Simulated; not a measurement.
# Cr4V2C3, PBE: a self-consistent calculation at fixed positions

Program: an electronic-structure code (development build), plane waves with its own PAW datasets. The cell is a crystal's, with a point defect. It was generated, and needn't be a real material.

## Input

Lengths are in Å, energies in eV and positions fractional. Keys for the starting density, mixing and convergence are left out.

```yaml
crystal:
  lattice:
    - [2.815333, -0.034062, 0.032581]
    - [1.463068, -4.599177, -0.134388]
    - [-0.0799, -0.227187, -6.98047]
  atoms:
    - { symbol: Cr, position: [0.117539, 0.735269, 0.960142] }
    - { symbol: Cr, position: [0.802444, 0.303152, 0.443081] }
    - { symbol: Cr, position: [0.82112, 0.30158, 0.070659] }
    - { symbol: Cr, position: [0.154291, 0.712345, 0.572651] }
    - { symbol: V, position: [0.424084, 0.176472, 0.747487] }
    - { symbol: V, position: [0.583152, 0.809033, 0.239684] }
    - { symbol: C, position: [0.689488, 0.477446, 0.744917] }
    - { symbol: C, position: [0.262744, 0.510414, 0.258895] }
    - { symbol: C, position: [0.500198, 0.99932, 0.996143] }
kpoints:
  mp_grid: { grid: [7, 4, 3], shift: [0.5, 0.5, 0.5] }
magnetization:
  spin_polarized: false
scf:
  occupations: { method: fermi_dirac }
  lower_state_search: "off"
hamiltonian:
  pseudopotentials: { kind: paw }
  xc: pbe
basis:
  ecutwfc: 420
```

## Result

- Free energy: -20088.1725 eV per cell, -2232.0192 eV per atom (its zero depends on the PAW datasets)
- Energy extrapolated to zero smearing: -20088.0538 eV per cell
- Valence electrons: 94
- k-points at the start of the run: 42
- Spin: not polarised

Electrons near each atom are the smooth valence density's integral over a sphere (radii in Å: Cr 1.40, V 1.40, C 1.06). The spheres may overlap, only waves up to 11 Å⁻¹ are summed, and the values aren't ionic charges.

| Atom | Electrons |
|---|---|
| Cr 1 | 14.52 |
| Cr 2 | 13.95 |
| Cr 3 | 14.15 |
| Cr 4 | 13.85 |
| V 5 | 13.29 |
| V 6 | 13.37 |
| C 7 | 4.02 |
| C 8 | 4.08 |
| C 9 | 4.45 |

Long-wave Fourier components of the smooth valence density, as its integral over the cell times exp(-iG·r), in electrons:

| h k l | d, Å | Re | Im |
|---|---|---|---|
| 0 0 1 | 6.968 | 4.33 | -1.06 |
| 0 1 0 | 4.574 | -5.83 | 1.05 |
| 0 1 1 | 3.945 | 8.16 | 4.43 |
| 0 1 -1 | 3.713 | 1.67 | -0.20 |
| 0 0 2 | 3.484 | 8.54 | -5.72 |
| 0 1 2 | 2.864 | -3.55 | 2.49 |
| 1 1 0 | 2.709 | 11.3 | 2.00 |
| 0 1 -2 | 2.688 | -8.03 | 0.25 |
| 1 0 0 | 2.671 | 1.29 | 3.24 |
| 1 0 -1 | 2.530 | -13.4 | 0.17 |
| 1 1 -1 | 2.528 | 10.8 | 0.78 |
| 1 1 1 | 2.522 | -17.1 | -0.69 |
| 1 0 1 | 2.459 | 13.7 | 0.79 |
| 0 0 3 | 2.323 | 3.37 | -1.48 |

This state isn't known to be the ground state.
